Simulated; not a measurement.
# Pd2Sn2Ca2, a composed functional: a self-consistent calculation at fixed positions

Program: an electronic-structure code (development build), plane waves with its own PAW datasets. The cell is a known structure type with other elements put in, then strained and with its atoms displaced. It was generated, and needn't be a real material.

## Input

Lengths are in Å, energies in eV and positions fractional. Keys for the starting density, mixing and convergence are left out.

```yaml
crystal:
  lattice:
    - [-2.132049, 3.504515, 3.757915]
    - [4.368682, -0.001654, 0.062083]
    - [2.129441, 3.437229, -3.697987]
  atoms:
    - { symbol: Pd, position: [0.890333, 0.71933, 0.530858] }
    - { symbol: Pd, position: [0.463121, 0.692116, 0.081693] }
    - { symbol: Sn, position: [0.305182, 0.002515, 0.280614] }
    - { symbol: Sn, position: [0.696511, 0.016026, 0.682946] }
    - { symbol: Ca, position: [0.321785, 0.30528, 0.699055] }
    - { symbol: Ca, position: [0.889047, 0.406617, 0.1117] }
kpoints:
  mp_grid: { grid: [4, 5, 4], shift: [0.0, 0.5, 0.5] }
magnetization:
  spin_polarized: false
scf:
  occupations: { method: fermi_dirac }
  lower_state_search: "off"
hamiltonian:
  pseudopotentials: { kind: paw }
  xc:
    exchange: { pbe: { weight: 1.0, kappa: 0.857, mu: 0.2421 } }
    correlation: lda
basis:
  ecutwfc: 420
```

## Result

- Free energy: -29978.0415 eV per cell, -4996.3403 eV per atom (its zero depends on the PAW datasets)
- Energy extrapolated to zero smearing: -29978.0078 eV per cell
- Valence electrons: 84
- k-points at the start of the run: 40
- Spin: not polarised

Electrons near each atom are the smooth valence density's integral over a sphere (radii in Å: Pd 1.40, Sn 1.40, Ca 1.40). The spheres may overlap, only waves up to 11 Å⁻¹ are summed, and the values aren't ionic charges.

| Atom | Electrons |
|---|---|
| Pd 1 | 17.63 |
| Pd 2 | 17.67 |
| Sn 3 | 12.73 |
| Sn 4 | 12.82 |
| Ca 5 | 8.72 |
| Ca 6 | 8.63 |

Long-wave Fourier components of the smooth valence density, as its integral over the cell times exp(-iG·r), in electrons:

| h k l | d, Å | Re | Im |
|---|---|---|---|
| 1 0 0 | 5.144 | -8.15 | 4.24 |
| 0 0 1 | 5.055 | -4.98 | -2.95 |
| 0 1 0 | 3.824 | 4.19 | 15.1 |
| 1 0 -1 | 3.757 | -3.02 | -10.8 |
| 1 -1 -1 | 3.730 | -1.75 | 11.0 |
| 1 -1 0 | 3.698 | 0.99 | -0.32 |
| 0 1 1 | 3.695 | -3.02 | 0.15 |
| 1 0 1 | 3.470 | -26.0 | -5.06 |
| 1 1 0 | 2.679 | -11.6 | -2.96 |
| 0 1 -1 | 2.656 | -14.4 | -3.85 |
| 2 -1 -1 | 2.616 | -13.6 | -7.30 |
| 1 -1 -2 | 2.592 | -7.15 | -1.06 |
| 1 1 1 | 2.580 | -10.7 | -25.7 |
| 2 0 0 | 2.572 | -2.12 | 23.4 |

This state isn't known to be the ground state.
